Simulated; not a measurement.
# Li8Pb3SeAg4, a composed functional: a self-consistent calculation at fixed positions

Program: an electronic-structure code (development build), plane waves with its own PAW datasets. The cell is a crystal's, with a point defect. It was generated, and needn't be a real material.

## Input

Lengths are in Å, energies in eV and positions fractional. Keys for the starting density, mixing and convergence are left out.

```yaml
crystal:
  lattice:
    - [-6.641393, 0.090422, 0.024527]
    - [-0.024527, 0.015752, 6.733901]
    - [3.218011, 6.38796, 3.370438]
  atoms:
    - { symbol: Li, position: [0.888255, 0.142287, 0.243762] }
    - { symbol: Li, position: [0.384717, 0.613923, 0.263782] }
    - { symbol: Li, position: [0.639924, 0.86745, 0.745157] }
    - { symbol: Li, position: [0.127903, 0.373272, 0.741792] }
    - { symbol: Pb, position: [0.985206, 0.018335, 0.991681] }
    - { symbol: Pb, position: [0.507815, 0.502513, 0.013629] }
    - { symbol: Se, position: [0.76404, 0.735193, 0.518849] }
    - { symbol: Pb, position: [0.233131, 0.25546, 0.473979] }
    - { symbol: Ag, position: [0.596825, 0.371612, 0.73853] }
    - { symbol: Ag, position: [0.122146, 0.875112, 0.736667] }
    - { symbol: Ag, position: [0.883984, 0.632062, 0.25213] }
    - { symbol: Ag, position: [0.392776, 0.105236, 0.279131] }
    - { symbol: Li, position: [0.755047, 0.232628, 0.504084] }
    - { symbol: Li, position: [0.228756, 0.754063, 0.489602] }
    - { symbol: Li, position: [0.984684, 0.535452, 0.998548] }
    - { symbol: Li, position: [0.501309, 0.005442, 0.001957] }
kpoints:
  mp_grid: { grid: [3, 3, 3], shift: [0.0, 0.5, 0.5] }
magnetization:
  spin_polarized: false
scf:
  occupations: { method: gaussian, width: 0.0403 }
  lower_state_search: "off"
hamiltonian:
  pseudopotentials: { kind: paw }
  xc:
    exchange: { pbe: { weight: 1.0, kappa: 0.51, mu: 0.1679 } }
    correlation: lda
basis:
  ecutwfc: 420
```

## Result

- Free energy: -73231.6627 eV per cell, -4576.9789 eV per atom (its zero depends on the PAW datasets)
- Energy extrapolated to zero smearing: -73231.6609 eV per cell
- Valence electrons: 158
- k-points at the start of the run: 14
- Spin: not polarised

Electrons near each atom are the smooth valence density's integral over a sphere (radii in Å: Li 1.40, Pb 1.40, Se 1.40, Ag 1.40). The spheres may overlap, only waves up to 11 Å⁻¹ are summed, and the values aren't ionic charges.

| Atom | Electrons |
|---|---|
| Li 1 | 2.74 |
| Li 2 | 2.66 |
| Li 3 | 2.68 |
| Li 4 | 2.63 |
| Pb 5 | 12.21 |
| Pb 6 | 12.20 |
| Se 7 | 14.98 |
| Pb 8 | 12.28 |
| Ag 9 | 18.12 |
| Ag 10 | 18.13 |
| Ag 11 | 18.16 |
| Ag 12 | 18.14 |
| Li 13 | 2.63 |
| Li 14 | 2.65 |
| Li 15 | 2.63 |
| Li 16 | 2.57 |

Long-wave Fourier components of the smooth valence density, as its integral over the cell times exp(-iG·r), in electrons:

| h k l | d, Å | Re | Im |
|---|---|---|---|
| 0 0 1 | 6.423 | -8.65 | -0.55 |
| 0 1 1 | 5.976 | -1.91 | -1.57 |
| 1 0 0 | 5.966 | 0.73 | 3.26 |
| 0 1 0 | 5.953 | 0.42 | 3.42 |
| 1 0 -1 | 5.833 | 0.54 | 1.17 |
| 1 1 0 | 4.745 | -3.07 | 3.62 |
| 1 -1 -1 | 4.711 | -2.84 | 0.87 |
| 1 1 1 | 3.859 | 30.3 | 49.1 |
| 1 -1 0 | 3.829 | 31.4 | -49.8 |
| 1 1 -1 | 3.775 | 34.7 | -49.3 |
| 1 -1 -2 | 3.769 | 30.8 | 50.3 |
| 1 0 1 | 3.645 | -1.04 | 0.35 |
| 0 1 2 | 3.621 | 6.30 | 6.68 |
| 0 1 -1 | 3.606 | 0.14 | -2.61 |

This state isn't known to be the ground state.
